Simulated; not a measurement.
# Si6Mo6La3, r2SCAN: a self-consistent calculation at fixed positions

Program: an electronic-structure code (development build), plane waves with its own PAW datasets. The cell is a slab in vacuum. It was generated, and needn't be a real material.

## Input

Lengths are in Å, energies in eV and positions fractional. Keys for the starting density, mixing and convergence are left out.

```yaml
crystal:
  lattice:
    - [6.402205, 0.0, 0.0]
    - [-1.420428, -3.970263, 0.0]
    - [0.0, 0.0, 27.7807163]
  atoms:
    - { symbol: Si, position: [0.893476, 0.439219, 0.35628318] }
    - { symbol: Si, position: [0.134499, 0.558748, 0.49862621] }
    - { symbol: Si, position: [0.384073, 0.680676, 0.64107335] }
    - { symbol: Si, position: [0.295467, 0.634982, 0.32671985] }
    - { symbol: Si, position: [0.530884, 0.767581, 0.4671842] }
    - { symbol: Si, position: [0.785341, 0.892966, 0.61029411] }
    - { symbol: Mo, position: [0.655394, 0.821246, 0.3772082] }
    - { symbol: Mo, position: [0.896954, 0.942483, 0.51999124] }
    - { symbol: Mo, position: [0.13969, 0.069773, 0.66069225] }
    - { symbol: Mo, position: [0.53436, 0.257379, 0.30596763] }
    - { symbol: Mo, position: [0.778042, 0.392128, 0.44771451] }
    - { symbol: Mo, position: [0.024562, 0.483342, 0.58859249] }
    - { symbol: La, position: [0.218543, 0.11576, 0.41155325] }
    - { symbol: La, position: [0.465168, 0.223626, 0.55508095] }
    - { symbol: La, position: [0.70679, 0.338227, 0.69403237] }
kpoints:
  mp_grid: { grid: [3, 5, 1], shift: [0.5, 0.5, 0.0] }
magnetization:
  spin_polarized: false
scf:
  occupations: { method: fermi_dirac }
  lower_state_search: "off"
hamiltonian:
  pseudopotentials: { kind: paw }
  xc: r2scan
efield:
  axis: 3
  dipole_correction: true
  amplitude: 0.047
basis:
  ecutwfc: 500
```

## Result

- Free energy: -52433.1191 eV per cell, -3495.5413 eV per atom (its zero depends on the PAW datasets)
- Energy extrapolated to zero smearing: -52432.8916 eV per cell
- Valence electrons: 141
- k-points at the start of the run: 8
- Spin: not polarised

Electrons near each atom are the smooth valence density's integral over a sphere (radii in Å: Si 1.40, Mo 1.40, La 1.40). The spheres may overlap, only waves up to 11 Å⁻¹ are summed, and the values aren't ionic charges.

| Atom | Electrons |
|---|---|
| Si 1 | 3.48 |
| Si 2 | 3.60 |
| Si 3 | 3.45 |
| Si 4 | 3.36 |
| Si 5 | 3.56 |
| Si 6 | 3.62 |
| Mo 7 | 12.54 |
| Mo 8 | 12.57 |
| Mo 9 | 12.46 |
| Mo 10 | 12.41 |
| Mo 11 | 12.56 |
| Mo 12 | 12.58 |
| La 13 | 8.18 |
| La 14 | 8.18 |
| La 15 | 8.14 |

Long-wave Fourier components of the smooth valence density, as its integral over the cell times exp(-iG·r), in electrons:

| h k l | d, Å | Re | Im |
|---|---|---|---|
| 0 0 1 | 27.781 | -102 | -0.11 |
| 0 0 2 | 13.890 | 22.9 | -0.27 |
| 0 0 3 | 9.260 | 24.9 | 0.74 |
| 0 0 4 | 6.945 | -18.7 | -0.50 |
| 1 0 0 | 6.028 | 3.29 | 16.4 |
| 1 0 1 | 5.891 | -0.33 | 8.12 |
| 1 0 -1 | 5.891 | -17.6 | -34.3 |
| 0 0 5 | 5.556 | -5.46 | 0.33 |
| 1 0 2 | 5.530 | 2.62 | -14.8 |
| 1 0 -2 | 5.530 | 30.9 | 29.8 |
| 1 0 3 | 5.052 | -0.45 | 0.00 |
| 1 0 -3 | 5.052 | -25.3 | -12.4 |
| 0 0 6 | 4.630 | 9.19 | -2.46 |
| 1 0 4 | 4.552 | -3.88 | 15.4 |

This state isn't known to be the ground state.
